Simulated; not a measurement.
# La2Al8Co2, r2SCAN with spin-orbit coupling: a self-consistent calculation at fixed positions

Program: an electronic-structure code (development build), plane waves with its own PAW datasets. The cell matches entry 1529171 of the Crystallography Open Database, at 1.021 times its volume per atom.

## Input

Lengths are in Å, energies in eV and positions fractional. Keys for the starting density, mixing and convergence are left out.

```yaml
crystal:
  lattice:
    - [7.75379, 0.0, 0.0]
    - [0.0, 4.109982, 0.0]
    - [0.0, 0.0, 7.071142]
  atoms:
    - { symbol: La, position: [0.25, 0.0, 0.388] }
    - { symbol: La, position: [0.75, 0.0, 0.612] }
    - { symbol: Al, position: [0.0, 0.0, 0.0] }
    - { symbol: Al, position: [0.5, 0.0, 0.0] }
    - { symbol: Al, position: [0.25, 0.5, 0.022] }
    - { symbol: Al, position: [0.75, 0.5, 0.978] }
    - { symbol: Co, position: [0.25, 0.0, 0.813] }
    - { symbol: Co, position: [0.75, 0.0, 0.187] }
    - { symbol: Al, position: [0.061, 0.5, 0.708] }
    - { symbol: Al, position: [0.439, 0.5, 0.708] }
    - { symbol: Al, position: [0.561, 0.5, 0.292] }
    - { symbol: Al, position: [0.939, 0.5, 0.292] }
kpoints:
  mp_grid: { grid: [3, 5, 3], shift: [0.5, 0.5, 0.5] }
magnetization:
  noncollinear: true
  spin_orbit: true
scf:
  occupations: { method: fermi_dirac }
hamiltonian:
  pseudopotentials: { kind: paw_fr }
  xc: r2scan
basis:
  ecutwfc: 500
```

## Result

- Free energy: -27089.4874 eV per cell, -2257.4573 eV per atom (its zero depends on the PAW datasets)
- Energy extrapolated to zero smearing: -27089.4388 eV per cell
- Valence electrons: 80
- k-points at the start of the run: 12
- Spin: spinor wavefunctions, with every site's spin moment under 0.01 μB

Electrons near each atom are the smooth valence density's integral over a sphere (radii in Å: La 1.40, Al 1.40, Co 1.39). The spheres may overlap, only waves up to 11 Å⁻¹ are summed, and the values aren't ionic charges.

| Atom | Electrons |
|---|---|
| La 1 | 8.23 |
| La 2 | 8.23 |
| Al 3 | 2.28 |
| Al 4 | 2.28 |
| Al 5 | 2.24 |
| Al 6 | 2.24 |
| Co 7 | 16.98 |
| Co 8 | 16.98 |
| Al 9 | 2.10 |
| Al 10 | 2.10 |
| Al 11 | 2.10 |
| Al 12 | 2.10 |

Long-wave Fourier components of the smooth valence density, as its integral over the cell times exp(-iG·r), in electrons:

| h k l | d, Å | Re | Im |
|---|---|---|---|
| 0 0 1 | 7.071 | 5.45 | 0.00 |
| 1 0 1 | 5.225 | 20.7 | 0.00 |
| 1 0 -1 | 5.225 | -20.7 | 0.00 |
| 0 1 0 | 4.110 | 36.0 | 0.00 |
| 2 0 0 | 3.877 | -36.7 | 0.00 |
| 0 1 1 | 3.553 | 3.75 | 0.00 |
| 0 1 -1 | 3.553 | 3.75 | 0.00 |
| 0 0 2 | 3.536 | -17.3 | 0.00 |
| 2 0 1 | 3.400 | -3.66 | 0.00 |
| 2 0 -1 | 3.400 | -3.66 | 0.00 |
| 1 1 1 | 3.230 | 17.8 | 0.00 |
| 1 1 -1 | 3.230 | -17.8 | 0.00 |
| 1 -1 1 | 3.230 | 17.8 | 0.00 |
| 1 -1 -1 | 3.230 | -17.8 | 0.00 |

This state isn't known to be the ground state.
